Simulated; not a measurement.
# ScCu, PBE: a self-consistent calculation at fixed positions

Program: an electronic-structure code (development build), plane waves with its own PAW datasets. The cell matches entry 1523972 of the Crystallography Open Database, at 0.995 times its volume per atom.

## Input

Lengths are in Å, energies in eV and positions fractional. Keys for the starting density, mixing and convergence are left out.

```yaml
crystal:
  lattice:
    - [3.250351, 0.0, 0.0]
    - [0.0, 3.250351, 0.0]
    - [0.0, 0.0, 3.250351]
  atoms:
    - { symbol: Sc, position: [0.5, 0.5, 0.5] }
    - { symbol: Cu, position: [0.0, 0.0, 0.0] }
kpoints:
  mp_grid: { grid: [6, 6, 6], shift: [0.5, 0.5, 0.5] }
magnetization:
  spin_polarized: false
scf:
  occupations: { method: fermi_dirac }
  lower_state_search: "off"
hamiltonian:
  pseudopotentials: { kind: paw }
  xc: pbe
basis:
  ecutwfc: 420
```

## Result

- Free energy: -8761.5773 eV per cell, -4380.7886 eV per atom (its zero depends on the PAW datasets)
- Energy extrapolated to zero smearing: -8761.5446 eV per cell
- Valence electrons: 30
- k-points at the start of the run: 10
- Spin: not polarised

Electrons near each atom are the smooth valence density's integral over a sphere (radii in Å: Sc 1.40, Cu 1.40). The spheres may overlap, only waves up to 11 Å⁻¹ are summed, and the values aren't ionic charges.

| Atom | Electrons |
|---|---|
| Sc 1 | 9.58 |
| Cu 2 | 18.52 |

Long-wave Fourier components of the smooth valence density, as its integral over the cell times exp(-iG·r), in electrons:

| h k l | d, Å | Re | Im |
|---|---|---|---|
| 0 0 1 | 3.250 | 8.38 | 0.00 |
| 0 1 0 | 3.250 | 8.38 | 0.00 |
| 1 0 0 | 3.250 | 8.38 | 0.00 |
| 0 1 1 | 2.298 | 17.3 | 0.00 |
| 0 1 -1 | 2.298 | 17.3 | 0.00 |
| 1 0 1 | 2.298 | 17.3 | 0.00 |
| 1 0 -1 | 2.298 | 17.3 | 0.00 |
| 1 1 0 | 2.298 | 17.3 | 0.00 |
| 1 -1 0 | 2.298 | 17.3 | 0.00 |
| 1 1 1 | 1.877 | 6.92 | 0.00 |
| 1 1 -1 | 1.877 | 6.92 | 0.00 |
| 1 -1 1 | 1.877 | 6.92 | 0.00 |
| 1 -1 -1 | 1.877 | 6.92 | 0.00 |
| 0 0 2 | 1.625 | 12.2 | 0.00 |

This state isn't known to be the ground state.
